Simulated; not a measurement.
# Yb2NdCs, r2SCANh: a self-consistent calculation at fixed positions

Program: an electronic-structure code (development build), plane waves with its own PAW datasets. The cell is a known structure type with other elements put in, at an estimated volume. It was generated, and needn't be a real material.

## Input

Lengths are in Å, energies in eV and positions fractional. Keys for the starting density, mixing and convergence are left out.

```yaml
crystal:
  lattice:
    - [2.125761, 3.681922, 0.0]
    - [-2.125761, 3.681922, 0.0]
    - [0.0, -2.454614, 7.759364]
  atoms:
    - { symbol: Yb, position: [0.23382, 0.23382, 0.70146] }
    - { symbol: Yb, position: [0.76618, 0.76618, 0.29854] }
    - { symbol: Nd, position: [0.5, 0.5, 0.5] }
    - { symbol: Cs, position: [0.0, 0.0, 0.0] }
kpoints:
  mp_grid: { grid: [3, 3, 1], shift: [0, 0, 0] }
magnetization:
  spin_polarized: false
scf:
  occupations: { method: fermi_dirac }
hamiltonian:
  pseudopotentials: { kind: paw }
  xc: r2scanh
basis:
  ecutwfc: 500
```

## Result

The hybrid ran on the mesh above. Its free energy and density were then corrected to a 5×5×3 mesh, by adding the change that an r2SCAN run showed between the two meshes.

- Free energy: -40629.9909 eV per cell, -10157.4977 eV per atom (its zero depends on the PAW datasets)
- Valence electrons: 71
- Spin: not polarised

Electrons near each atom are the smooth valence density's integral over a sphere (radii in Å: Yb 1.40, Nd 1.40, Cs 1.40). The spheres may overlap, only waves up to 11 Å⁻¹ are summed, and the values aren't ionic charges.

| Atom | Electrons |
|---|---|
| Yb 1 | 22.26 |
| Yb 2 | 22.26 |
| Nd 3 | 11.86 |
| Cs 4 | 6.75 |

Long-wave Fourier components of the smooth valence density, as its integral over the cell times exp(-iG·r), in electrons:

| h k l | d, Å | Re | Im |
|---|---|---|---|
| 0 0 1 | 7.759 | -18.4 | 0.00 |
| 0 0 2 | 3.880 | -17.8 | 0.00 |
| 0 1 0 | 3.637 | -0.30 | 0.00 |
| 1 0 0 | 3.637 | -0.30 | 0.00 |
| 1 1 -1 | 3.637 | -0.25 | 0.00 |
| 0 1 -1 | 3.510 | -23.3 | 0.00 |
| 1 0 -1 | 3.510 | -23.3 | 0.00 |
| 1 1 0 | 3.510 | -23.3 | 0.00 |
| 0 1 1 | 3.111 | 40.5 | 0.00 |
| 1 1 -2 | 3.111 | 40.5 | 0.00 |
| 1 0 1 | 3.111 | 40.5 | 0.00 |
| 0 1 -2 | 2.888 | 12.3 | 0.00 |
| 1 1 1 | 2.888 | 12.3 | 0.00 |
| 1 0 -2 | 2.888 | 12.3 | 0.00 |

This state isn't known to be the ground state.
